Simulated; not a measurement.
# Ba2CoO6W, a composed functional: a self-consistent calculation at fixed positions

Program: an electronic-structure code (development build), plane waves with its own PAW datasets. The cell matches entry 4031514 of the Crystallography Open Database, at 1.005 times its volume per atom.

## Input

Lengths are in Å, energies in eV and positions fractional. Keys for the starting density, mixing and convergence are left out.

```yaml
crystal:
  lattice:
    - [0.0, 4.06076, 4.06076]
    - [4.06076, 0.0, 4.06076]
    - [4.06076, 4.06076, 0.0]
  atoms:
    - { symbol: Ba, position: [0.25, 0.25, 0.25] }
    - { symbol: Ba, position: [0.75, 0.75, 0.75] }
    - { symbol: Co, position: [0.0, 0.0, 0.0] }
    - { symbol: O, position: [0.7375, 0.2625, 0.2625] }
    - { symbol: O, position: [0.2625, 0.7375, 0.2625] }
    - { symbol: O, position: [0.2625, 0.7375, 0.7375] }
    - { symbol: O, position: [0.7375, 0.2625, 0.7375] }
    - { symbol: O, position: [0.2625, 0.2625, 0.7375] }
    - { symbol: O, position: [0.7375, 0.7375, 0.2625] }
    - { symbol: W, position: [0.5, 0.5, 0.5] }
kpoints:
  mp_grid: { grid: [4, 4, 4], shift: [0.0, 0.0, 0.0] }
magnetization:
  spin_polarized: false
scf:
  occupations: { method: gaussian, width: 0.0909 }
  lower_state_search: "off"
hamiltonian:
  pseudopotentials: { kind: paw }
  xc:
    exchange: { pbe: { weight: 1.0, kappa: 0.902, mu: 0.1698 } }
    correlation: pbesol
basis:
  ecutwfc: 420
```

## Result

- Free energy: -30662.1436 eV per cell, -3066.2144 eV per atom (its zero depends on the PAW datasets)
- Energy extrapolated to zero smearing: -30662.1340 eV per cell
- Valence electrons: 87
- k-points at the start of the run: 8
- Spin: not polarised

Electrons near each atom are the smooth valence density's integral over a sphere (radii in Å: Ba 1.40, Co 1.39, O 0.95, W 1.40). The spheres may overlap, only waves up to 11 Å⁻¹ are summed, and the values aren't ionic charges.

| Atom | Electrons |
|---|---|
| Ba 1 | 7.42 |
| Ba 2 | 7.42 |
| Co 3 | 16.44 |
| O 4 | 5.71 |
| O 5 | 5.71 |
| O 6 | 5.71 |
| O 7 | 5.71 |
| O 8 | 5.71 |
| O 9 | 5.71 |
| W 10 | 13.51 |

Long-wave Fourier components of the smooth valence density, as its integral over the cell times exp(-iG·r), in electrons:

| h k l | d, Å | Re | Im |
|---|---|---|---|
| 0 0 1 | 4.689 | 1.96 | 0.00 |
| 0 1 0 | 4.689 | 1.96 | 0.00 |
| 1 0 0 | 4.689 | 1.96 | 0.00 |
| 1 1 1 | 4.689 | 1.96 | 0.00 |
| 0 1 1 | 4.061 | 23.2 | 0.00 |
| 1 0 1 | 4.061 | 23.2 | 0.00 |
| 1 1 0 | 4.061 | 23.2 | 0.00 |
| 0 1 -1 | 2.871 | 16.8 | 0.00 |
| 1 0 -1 | 2.871 | 16.8 | 0.00 |
| 1 1 2 | 2.871 | 16.8 | 0.00 |
| 1 -1 0 | 2.871 | 16.8 | 0.00 |
| 1 2 1 | 2.871 | 16.8 | 0.00 |
| 2 1 1 | 2.871 | 16.8 | 0.00 |
| 0 1 2 | 2.449 | 6.25 | 0.00 |

This state isn't known to be the ground state.
